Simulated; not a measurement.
# Pb6SnS9, r2SCAN: a self-consistent calculation at fixed positions

Program: an electronic-structure code (development build), plane waves with its own PAW datasets. The cell is a known structure type with other elements put in, then strained and with its atoms displaced. It was generated, and needn't be a real material.

## Input

Lengths are in Å, energies in eV and positions fractional. Keys for the starting density, mixing and convergence are left out.

```yaml
crystal:
  lattice:
    - [0.00916, 3.96502, -0.074982]
    - [6.450574, -1.967487, 0.085504]
    - [2.439628, 0.284974, -14.568162]
  atoms:
    - { symbol: Pb, position: [0.771196, 0.512857, 0.881016] }
    - { symbol: Pb, position: [0.228819, 0.490721, 0.131931] }
    - { symbol: Pb, position: [0.360078, 0.683935, 0.56389] }
    - { symbol: Pb, position: [0.663992, 0.31854, 0.434444] }
    - { symbol: Pb, position: [0.02755, 0.103375, 0.680622] }
    - { symbol: Pb, position: [0.960441, 0.889874, 0.31895] }
    - { symbol: Sn, position: [0.001478, 0.995991, 0.000241] }
    - { symbol: S, position: [0.62214, 0.260881, 0.038077] }
    - { symbol: S, position: [0.36074, 0.731072, 0.968078] }
    - { symbol: S, position: [0.106143, 0.232317, 0.84474] }
    - { symbol: S, position: [0.87408, 0.771662, 0.158627] }
    - { symbol: S, position: [0.997913, 0.994418, 0.502626] }
    - { symbol: S, position: [0.703139, 0.406971, 0.620063] }
    - { symbol: S, position: [0.285506, 0.590862, 0.381421] }
    - { symbol: S, position: [0.398292, 0.814132, 0.730098] }
    - { symbol: S, position: [0.567716, 0.173938, 0.26629] }
kpoints:
  mp_grid: { grid: [5, 3, 2], shift: [0.0, 0.0, 0.0] }
magnetization:
  spin_polarized: false
scf:
  occupations: { method: fermi_dirac, width: 0.0122 }
  lower_state_search: "off"
hamiltonian:
  pseudopotentials: { kind: paw }
  xc: r2scan
basis:
  ecutwfc: 500
```

## Result

- Free energy: -85722.5280 eV per cell, -5357.6580 eV per atom (its zero depends on the PAW datasets)
- Energy extrapolated to zero smearing: -85722.5262 eV per cell
- Valence electrons: 152
- k-points at the start of the run: 16
- Spin: not polarised

Electrons near each atom are the smooth valence density's integral over a sphere (radii in Å: Pb 1.40, Sn 1.40, S 1.32). The spheres may overlap, only waves up to 11 Å⁻¹ are summed, and the values aren't ionic charges.

| Atom | Electrons |
|---|---|
| Pb 1 | 11.96 |
| Pb 2 | 11.94 |
| Pb 3 | 11.98 |
| Pb 4 | 11.97 |
| Pb 5 | 11.95 |
| Pb 6 | 11.99 |
| Sn 7 | 12.08 |
| S 8 | 5.35 |
| S 9 | 5.37 |
| S 10 | 5.34 |
| S 11 | 5.38 |
| S 12 | 5.31 |
| S 13 | 5.34 |
| S 14 | 5.37 |
| S 15 | 5.26 |
| S 16 | 5.27 |

Long-wave Fourier components of the smooth valence density, as its integral over the cell times exp(-iG·r), in electrons:

| h k l | d, Å | Re | Im |
|---|---|---|---|
| 0 0 1 | 14.578 | -1.53 | -1.10 |
| 0 0 2 | 7.289 | 14.3 | -0.58 |
| 0 1 0 | 6.374 | -1.52 | 1.25 |
| 0 1 1 | 6.211 | 1.30 | 0.53 |
| 0 1 -1 | 5.529 | -7.00 | -0.67 |
| 0 1 2 | 5.224 | -2.94 | -0.42 |
| 0 0 3 | 4.859 | 11.3 | 1.87 |
| 0 1 -2 | 4.462 | -9.96 | 1.11 |
| 0 1 3 | 4.197 | 18.8 | -0.55 |
| 1 -1 0 | 3.786 | 11.3 | 0.23 |
| 1 0 0 | 3.783 | 15.1 | 0.77 |
| 1 0 1 | 3.738 | 10.4 | -0.24 |
| 1 -1 -1 | 3.674 | 12.1 | -1.44 |
| 1 -1 1 | 3.655 | 2.32 | -1.16 |

This state isn't known to be the ground state.
